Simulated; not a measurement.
# Ba2ZnNi2, PBE with spin-orbit coupling: a self-consistent calculation at fixed positions

Program: an electronic-structure code (development build), plane waves with its own PAW datasets. The cell is a known structure type with other elements put in, then strained and with its atoms displaced. It was generated, and needn't be a real material.

## Input

Lengths are in Å, energies in eV and positions fractional. Keys for the starting density, mixing and convergence are left out.

```yaml
crystal:
  lattice:
    - [0.035581, 3.981913, 0.056313]
    - [4.263101, 0.035581, -0.001055]
    - [2.151109, 1.914316, -6.881659]
  atoms:
    - { symbol: Ba, position: [0.335128, 0.348678, 0.294108] }
    - { symbol: Ba, position: [0.664012, 0.63633, 0.677094] }
    - { symbol: Zn, position: [0.970592, 0.979325, 0.977499] }
    - { symbol: Ni, position: [0.160893, 0.157594, 0.708206], spin: 2, spin_axis: [0.28836, 0.25662, -0.9225] }
    - { symbol: Ni, position: [0.858754, 0.878959, 0.275075], spin: 2, spin_axis: [0.28836, 0.25662, -0.9225] }
kpoints:
  mp_grid: { grid: [5, 5, 3], shift: [0.5, 0.5, 0.0] }
magnetization:
  noncollinear: true
  spin_orbit: true
scf:
  occupations: { method: fermi_dirac, width: 0.0319 }
hamiltonian:
  pseudopotentials: { kind: paw_fr }
  xc: pbe
basis:
  ecutwfc: 420
```

## Result

- Free energy: -26904.7454 eV per cell, -5380.9491 eV per atom (its zero depends on the PAW datasets)
- Energy extrapolated to zero smearing: -26904.7406 eV per cell
- Valence electrons: 68
- k-points at the start of the run: 75
- Spin: spinor wavefunctions, with every site's spin moment under 0.01 μB

Electrons near each atom are the smooth valence density's integral over a sphere (radii in Å: Ba 1.40, Zn 1.40, Ni 1.38). The spheres may overlap, only waves up to 11 Å⁻¹ are summed, and the values aren't ionic charges.

| Atom | Electrons |
|---|---|
| Ba 1 | 7.50 |
| Ba 2 | 7.53 |
| Zn 3 | 12.18 |
| Ni 4 | 18.09 |
| Ni 5 | 17.85 |

Long-wave Fourier components of the smooth valence density, as its integral over the cell times exp(-iG·r), in electrons:

| h k l | d, Å | Re | Im |
|---|---|---|---|
| 0 0 1 | 6.907 | -1.79 | 0.68 |
| 0 1 1 | 4.074 | 23.0 | 0.68 |
| 0 1 0 | 4.072 | 22.7 | -1.30 |
| 1 0 0 | 3.853 | 21.9 | 0.66 |
| 1 0 1 | 3.797 | 23.2 | 2.29 |
| 0 0 2 | 3.454 | -24.2 | -1.42 |
| 0 1 2 | 3.130 | -10.1 | 5.34 |
| 0 1 -1 | 3.127 | -8.70 | 3.67 |
| 1 0 -1 | 3.054 | -9.65 | 2.60 |
| 1 0 2 | 2.971 | -9.66 | 3.92 |
| 1 1 1 | 2.935 | 40.7 | 1.25 |
| 1 -1 0 | 2.884 | 41.1 | 1.61 |
| 1 1 0 | 2.720 | -0.86 | 3.48 |
| 1 1 2 | 2.682 | 0.35 | 4.28 |

This state isn't known to be the ground state.
